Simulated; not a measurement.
# Ni6C2, a composed functional: a self-consistent calculation at fixed positions

Program: an electronic-structure code (development build), plane waves with its own PAW datasets. The cell is strained, with displaced atoms. It was generated, and needn't be a real material.

## Input

Lengths are in Å, energies in eV and positions fractional. Keys for the starting density, mixing and convergence are left out.

```yaml
crystal:
  lattice:
    - [4.405092, -3.1e-05, 0.004468]
    - [-2.202573, 3.815943, -0.002692]
    - [-2.198329, 1.271491, 4.160143]
  atoms:
    - { symbol: Ni, position: [0.650403, 0.73263, 0.789752] }
    - { symbol: Ni, position: [0.202242, 0.099235, 0.709772] }
    - { symbol: Ni, position: [0.916349, 0.430328, 0.738432] }
    - { symbol: Ni, position: [0.422434, 0.240183, 0.220831] }
    - { symbol: Ni, position: [0.738821, 0.919415, 0.272715] }
    - { symbol: Ni, position: [0.092513, 0.609533, 0.212428] }
    - { symbol: C, position: [0.011747, 0.001431, 0.988787] }
    - { symbol: C, position: [0.469313, 0.465798, 0.485814] }
kpoints:
  mp_grid: { grid: [3, 3, 3], shift: [0, 0, 0] }
magnetization:
  spin_polarized: false
scf:
  occupations: { method: fermi_dirac, width: 0.0865 }
hamiltonian:
  pseudopotentials: { kind: paw }
  xc: { exchange: pbe, correlation: pbe, exx: { coeff: 0.128 } }
basis:
  ecutwfc: 420
```

## Result

The hybrid ran on the mesh above. Its free energy and density were then corrected to a 5×5×4 mesh, by adding the change that a PBE run showed between the two meshes.

- Free energy: -35530.2873 eV per cell, -4441.2859 eV per atom (its zero depends on the PAW datasets)
- Valence electrons: 116
- k-points at the start of the run: 14
- Spin: not polarised

Electrons near each atom are the smooth valence density's integral over a sphere (radii in Å: Ni 1.38, C 1.06). The spheres may overlap, only waves up to 11 Å⁻¹ are summed, and the values aren't ionic charges.

| Atom | Electrons |
|---|---|
| Ni 1 | 19.11 |
| Ni 2 | 19.28 |
| Ni 3 | 18.61 |
| Ni 4 | 18.85 |
| Ni 5 | 18.52 |
| Ni 6 | 19.15 |
| C 7 | 5.06 |
| C 8 | 4.58 |

Long-wave Fourier components of the smooth valence density, as its integral over the cell times exp(-iG·r), in electrons:

| h k l | d, Å | Re | Im |
|---|---|---|---|
| 0 0 1 | 4.162 | 3.08 | -0.23 |
| 1 0 0 | 3.650 | 6.83 | 4.30 |
| 0 1 0 | 3.650 | -0.51 | 1.02 |
| 1 -1 -1 | 3.647 | -3.27 | -12.0 |
| 1 -1 0 | 3.258 | 12.3 | -4.59 |
| 0 1 1 | 3.256 | 0.42 | -0.19 |
| 1 0 -1 | 3.253 | 6.84 | -9.47 |
| 1 0 1 | 2.418 | -3.99 | 9.64 |
| 0 1 -1 | 2.417 | -3.88 | 8.78 |
| 1 -1 -2 | 2.414 | 13.0 | -4.84 |
| 1 -2 -1 | 2.203 | -29.6 | 0.04 |
| 1 1 0 | 2.203 | -31.0 | 2.84 |
| 2 -1 -1 | 2.203 | -28.4 | -0.22 |
| 1 -1 1 | 2.091 | -0.38 | 7.71 |

This state isn't known to be the ground state.
